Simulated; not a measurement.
# OP2Ni2, PBEsol: a self-consistent calculation at fixed positions

Program: an electronic-structure code (development build), plane waves with its own PAW datasets. The cell is a known structure type with other elements put in, at an estimated volume. It was generated, and needn't be a real material.

## Input

Lengths are in Å, energies in eV and positions fractional. Keys for the starting density, mixing and convergence are left out.

```yaml
crystal:
  lattice:
    - [0.0, 3.46790026, 0.0]
    - [3.46790026, 0.0, 0.0]
    - [1.73395013, 1.73395013, -5.609889]
  atoms:
    - { symbol: O, position: [0.0, 0.0, 0.0] }
    - { symbol: P, position: [0.357, 0.357, 0.286] }
    - { symbol: P, position: [0.643, 0.643, 0.714] }
    - { symbol: Ni, position: [0.75, 0.25, 0.5] }
    - { symbol: Ni, position: [0.25, 0.75, 0.5] }
kpoints:
  mp_grid: { grid: [5, 5, 3], shift: [0.5, 0.5, 0.5] }
magnetization:
  spin_polarized: false
scf:
  occupations: { method: gaussian, width: 0.1546 }
  lower_state_search: "off"
hamiltonian:
  pseudopotentials: { kind: paw }
  xc: pbesol
basis:
  ecutwfc: 420
```

## Result

- Free energy: -13646.6500 eV per cell, -2729.3300 eV per atom (its zero depends on the PAW datasets)
- Energy extrapolated to zero smearing: -13646.6193 eV per cell
- Valence electrons: 52
- k-points at the start of the run: 24
- Spin: not polarised

Electrons near each atom are the smooth valence density's integral over a sphere (radii in Å: O 0.95, P 1.39, Ni 1.38). The spheres may overlap, only waves up to 11 Å⁻¹ are summed, and the values aren't ionic charges.

| Atom | Electrons |
|---|---|
| O 1 | 5.23 |
| P 2 | 5.10 |
| P 3 | 5.10 |
| Ni 4 | 18.75 |
| Ni 5 | 18.75 |

Long-wave Fourier components of the smooth valence density, as its integral over the cell times exp(-iG·r), in electrons:

| h k l | d, Å | Re | Im |
|---|---|---|---|
| 0 0 1 | 5.610 | -28.9 | 0.00 |
| 0 1 0 | 3.313 | 2.16 | 0.00 |
| 0 1 1 | 3.313 | 2.17 | 0.00 |
| 1 0 0 | 3.313 | 2.16 | 0.00 |
| 1 0 1 | 3.313 | 2.17 | 0.00 |
| 0 0 2 | 2.805 | 27.9 | 0.00 |
| 0 1 2 | 2.543 | 5.86 | 0.00 |
| 0 1 -1 | 2.543 | 5.86 | 0.00 |
| 1 0 2 | 2.543 | 5.86 | 0.00 |
| 1 0 -1 | 2.543 | 5.86 | 0.00 |
| 1 1 1 | 2.452 | -18.6 | 0.00 |
| 1 -1 0 | 2.452 | -18.6 | 0.00 |
| 1 1 0 | 2.247 | 25.8 | 0.00 |
| 1 1 2 | 2.247 | 25.8 | 0.00 |

This state isn't known to be the ground state.
